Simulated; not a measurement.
# SnAs2S6K2, r2SCAN: a self-consistent calculation at fixed positions

Program: an electronic-structure code (development build), plane waves with its own PAW datasets. The cell is a slab in vacuum. It was generated, and needn't be a real material.

## Input

Lengths are in Å, energies in eV and positions fractional. Keys for the starting density, mixing and convergence are left out.

```yaml
crystal:
  lattice:
    - [6.74603, 0.0, 0.0]
    - [0.328188, -7.215627, 0.0]
    - [0.0, 0.0, 13.282073]
  atoms:
    - { symbol: Sn, position: [0.442549, 0.032741, 0.411855] }
    - { symbol: As, position: [0.447729, 0.146535, 0.121199] }
    - { symbol: As, position: [0.964848, 0.974733, 0.253952] }
    - { symbol: S, position: [0.193347, 0.247289, 0.084398] }
    - { symbol: S, position: [0.698198, 0.223003, 0.034218] }
    - { symbol: S, position: [0.518633, 0.275652, 0.260057] }
    - { symbol: S, position: [0.25555, 0.790997, 0.315525] }
    - { symbol: S, position: [0.717568, 0.790867, 0.365717] }
    - { symbol: S, position: [0.904562, 0.760588, 0.119154] }
    - { symbol: K, position: [0.465876, 0.645425, 0.114405] }
    - { symbol: K, position: [0.925233, 0.37177, 0.258057] }
kpoints:
  mp_grid: { grid: [3, 3, 1], shift: [0.5, 0.0, 0.0] }
magnetization:
  spin_polarized: false
scf:
  occupations: { method: fermi_dirac }
  lower_state_search: "off"
hamiltonian:
  pseudopotentials: { kind: paw }
  xc: r2scan
basis:
  ecutwfc: 500
```

## Result

- Free energy: -24289.7928 eV per cell, -2208.1630 eV per atom (its zero depends on the PAW datasets)
- Energy extrapolated to zero smearing: -24289.6847 eV per cell
- Valence electrons: 98
- k-points at the start of the run: 5
- Spin: not polarised

Electrons near each atom are the smooth valence density's integral over a sphere (radii in Å: Sn 1.40, As 1.40, S 1.32, K 1.40). The spheres may overlap, only waves up to 11 Å⁻¹ are summed, and the values aren't ionic charges.

| Atom | Electrons |
|---|---|
| Sn 1 | 12.10 |
| As 2 | 14.90 |
| As 3 | 13.73 |
| S 4 | 5.66 |
| S 5 | 5.26 |
| S 6 | 5.44 |
| S 7 | 5.21 |
| S 8 | 5.14 |
| S 9 | 5.12 |
| K 10 | 7.81 |
| K 11 | 7.88 |

Long-wave Fourier components of the smooth valence density, as its integral over the cell times exp(-iG·r), in electrons:

| h k l | d, Å | Re | Im |
|---|---|---|---|
| 0 0 1 | 13.282 | 13.2 | -69.4 |
| 0 1 0 | 7.216 | 27.0 | -10.9 |
| 1 0 0 | 6.739 | -13.5 | -0.27 |
| 0 0 2 | 6.641 | -15.7 | -11.0 |
| 0 1 1 | 6.340 | -12.7 | -29.9 |
| 0 1 -1 | 6.340 | -2.83 | 6.99 |
| 1 0 1 | 6.010 | -1.34 | 2.67 |
| 1 0 -1 | 6.010 | -2.02 | -1.75 |
| 1 1 0 | 5.041 | -7.93 | 6.89 |
| 0 1 2 | 4.886 | -12.6 | 4.91 |
| 0 1 -2 | 4.886 | 7.98 | -10.3 |
| 1 -1 0 | 4.817 | -1.68 | -14.7 |
| 1 0 2 | 4.730 | -22.5 | 0.50 |
| 1 0 -2 | 4.730 | -16.8 | -8.42 |

This state isn't known to be the ground state.
